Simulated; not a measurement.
# O3VCu, r2SCAN: a self-consistent calculation at fixed positions

Program: an electronic-structure code (development build), plane waves with its own PAW datasets. The cell is disordered. It was generated, and needn't be a real material.

## Input

Lengths are in Å, energies in eV and positions fractional. Keys for the starting density, mixing and convergence are left out.

```yaml
crystal:
  lattice:
    - [4.803626, 0.849544, 0.384924]
    - [0.186417, 4.948802, 0.165217]
    - [-1.033034, 0.565287, 4.460168]
  atoms:
    - { symbol: O, position: [0.232863, 0.538389, 0.213659] }
    - { symbol: V, position: [0.543122, 0.320266, 0.782088] }
    - { symbol: O, position: [0.8929, 0.757238, 0.87025] }
    - { symbol: O, position: [0.017633, 0.257585, 0.467843] }
    - { symbol: Cu, position: [0.617003, 0.841772, 0.329759] }
kpoints:
  mp_grid: { grid: [4, 4, 4], shift: [0.5, 0.0, 0.5] }
magnetization:
  spin_polarized: false
scf:
  occupations: { method: methfessel_paxton, width: 0.0543 }
  lower_state_search: "off"
hamiltonian:
  pseudopotentials: { kind: paw }
  xc: r2scan
basis:
  ecutwfc: 500
```

## Result

- Free energy: -11236.8417 eV per cell, -2247.3683 eV per atom (its zero depends on the PAW datasets)
- Energy extrapolated to zero smearing: -11236.8419 eV per cell
- Valence electrons: 50
- k-points at the start of the run: 32
- Spin: not polarised

Electrons near each atom are the smooth valence density's integral over a sphere (radii in Å: O 0.95, V 1.40, Cu 1.40). The spheres may overlap, only waves up to 11 Å⁻¹ are summed, and the values aren't ionic charges.

| Atom | Electrons |
|---|---|
| O 1 | 5.21 |
| V 2 | 11.13 |
| O 3 | 5.23 |
| O 4 | 5.21 |
| Cu 5 | 17.73 |

Long-wave Fourier components of the smooth valence density, as its integral over the cell times exp(-iG·r), in electrons:

| h k l | d, Å | Re | Im |
|---|---|---|---|
| 0 1 0 | 4.764 | -0.40 | 6.06 |
| 1 0 0 | 4.720 | -12.1 | 11.4 |
| 0 0 1 | 4.505 | -6.35 | -6.99 |
| 1 1 0 | 3.834 | -12.2 | 7.02 |
| 0 1 1 | 3.609 | 10.6 | -6.01 |
| 1 0 -1 | 3.553 | 2.00 | -5.90 |
| 1 0 1 | 3.028 | 1.81 | 0.13 |
| 1 -1 0 | 3.017 | 5.46 | 11.4 |
| 0 1 -1 | 3.017 | -19.9 | 6.26 |
| 1 1 1 | 2.940 | -1.72 | 25.5 |
| 1 1 -1 | 2.900 | 15.1 | -4.47 |
| 1 -1 -1 | 2.799 | -26.0 | -16.0 |
| 0 2 0 | 2.382 | -13.5 | 16.2 |
| 1 2 0 | 2.362 | -8.92 | -22.9 |

This state isn't known to be the ground state.
